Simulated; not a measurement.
# Mn2S2, r2SCAN +U: a self-consistent calculation at fixed positions

Program: an electronic-structure code (development build), plane waves with its own PAW datasets. The cell is a known structure type with other elements put in, at an estimated volume. It was generated, and needn't be a real material.

## Input

Lengths are in Å, energies in eV and positions fractional. Keys for the starting density, mixing and convergence are left out.

```yaml
crystal:
  lattice:
    - [2.75143233, 2.75143233, 0.0]
    - [-2.75143233, 2.75143233, 0.0]
    - [0.0, 0.0, 5.50286467]
  atoms:
    - { symbol: Mn, position: [0.0, 0.0, 0.0], spin: 4.5 }
    - { symbol: Mn, position: [0.5, 0.5, 0.5], spin: -4.5 }
    - { symbol: S, position: [0.5, 0.0, 0.25] }
    - { symbol: S, position: [0.0, 0.5, 0.75] }
kpoints:
  mp_grid: { grid: [5, 5, 3], shift: [0.5, 0.5, 0.5] }
magnetization:
  spin_polarized: true
scf:
  occupations: { method: fermi_dirac }
hamiltonian:
  pseudopotentials: { kind: paw }
  xc: r2scan
  hubbard:
    sites: [{ species: Mn, l: d, u_eff: 2.51 }]
    projectors: all-electron-ortho-atomic
basis:
  ecutwfc: 500
```

## Result

- Free energy: -9623.0399 eV per cell, -2405.7600 eV per atom (its zero depends on the PAW datasets)
- Energy extrapolated to zero smearing: -9623.0399 eV per cell
- Valence electrons: 42
- k-points at the start of the run: 12
- Spin: collinear
- Total spin moment of the cell: about 0.0 μB

Electrons near each atom are the smooth valence density's integral over a sphere (radii in Å: Mn 1.40, S 1.32). The spheres may overlap, only waves up to 11 Å⁻¹ are summed, and the values aren't ionic charges. The spin moments are the program's own, from other spheres that don't overlap.

| Atom | Electrons | Spin moment, μB |
|---|---|---|
| Mn 1 | 14.15 | 4.25 |
| Mn 2 | 14.15 | -4.25 |
| S 3 | 5.58 | 0.00 |
| S 4 | 5.58 | 0.00 |

Long-wave Fourier components of the smooth valence density, as its integral over the cell times exp(-iG·r), in electrons:

| h k l | d, Å | Re | Im |
|---|---|---|---|
| 1 0 1 | 3.177 | 21.2 | 5.95 |
| 1 0 -1 | 3.177 | 21.2 | -5.95 |
| 0 1 1 | 3.177 | 21.2 | -5.95 |
| 0 1 -1 | 3.177 | 21.2 | 5.95 |
| 0 0 2 | 2.751 | 15.0 | 0.00 |
| 1 -1 0 | 2.751 | 15.0 | 0.00 |
| 1 1 0 | 2.751 | 15.0 | 0.00 |
| 1 1 2 | 1.946 | 16.1 | 0.00 |
| 1 1 -2 | 1.946 | 16.1 | 0.00 |
| 1 -1 2 | 1.946 | 16.1 | 0.00 |
| 1 -1 -2 | 1.946 | 16.1 | 0.00 |
| 2 0 0 | 1.946 | 16.1 | 0.00 |
| 0 2 0 | 1.946 | 16.1 | 0.00 |
| 0 1 3 | 1.659 | 12.2 | 0.27 |

This state isn't known to be the ground state.
